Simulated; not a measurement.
# MgPd, r2SCAN: a self-consistent calculation at fixed positions

Program: an electronic-structure code (development build), plane waves with its own PAW datasets. The cell matches entry 1538006 of the Crystallography Open Database, at 1.018 times its volume per atom.

## Input

Lengths are in Å, energies in eV and positions fractional. Keys for the starting density, mixing and convergence are left out.

```yaml
crystal:
  lattice:
    - [3.1789056, 0.0, 0.0]
    - [0.0, 3.1789056, 0.0]
    - [0.0, 0.0, 3.1789056]
  atoms:
    - { symbol: Mg, position: [0.0, 0.0, 0.0] }
    - { symbol: Pd, position: [0.5, 0.5, 0.5] }
kpoints:
  mp_grid: { grid: [6, 6, 6], shift: [0.0, 0.0, 0.0] }
magnetization:
  spin_polarized: false
scf:
  occupations: { method: fermi_dirac }
  lower_state_search: "off"
hamiltonian:
  pseudopotentials: { kind: paw }
  xc: r2scan
basis:
  ecutwfc: 500
```

## Result

- Free energy: -8913.5651 eV per cell, -4456.7825 eV per atom (its zero depends on the PAW datasets)
- Energy extrapolated to zero smearing: -8913.5431 eV per cell
- Valence electrons: 28
- k-points at the start of the run: 20
- Spin: not polarised

Electrons near each atom are the smooth valence density's integral over a sphere (radii in Å: Mg 1.40, Pd 1.40). The spheres may overlap, only waves up to 11 Å⁻¹ are summed, and the values aren't ionic charges.

| Atom | Electrons |
|---|---|
| Mg 1 | 9.17 |
| Pd 2 | 17.33 |

Long-wave Fourier components of the smooth valence density, as its integral over the cell times exp(-iG·r), in electrons:

| h k l | d, Å | Re | Im |
|---|---|---|---|
| 0 0 1 | 3.179 | -4.92 | 0.00 |
| 0 1 0 | 3.179 | -4.92 | 0.00 |
| 1 0 0 | 3.179 | -4.92 | 0.00 |
| 0 1 1 | 2.248 | 14.8 | 0.00 |
| 0 1 -1 | 2.248 | 14.8 | 0.00 |
| 1 0 1 | 2.248 | 14.8 | 0.00 |
| 1 0 -1 | 2.248 | 14.8 | 0.00 |
| 1 1 0 | 2.248 | 14.8 | 0.00 |
| 1 -1 0 | 2.248 | 14.8 | 0.00 |
| 1 1 1 | 1.835 | -0.99 | 0.00 |
| 1 1 -1 | 1.835 | -0.99 | 0.00 |
| 1 -1 1 | 1.835 | -0.99 | 0.00 |
| 1 -1 -1 | 1.835 | -0.99 | 0.00 |
| 0 0 2 | 1.589 | 9.71 | 0.00 |

This state isn't known to be the ground state.
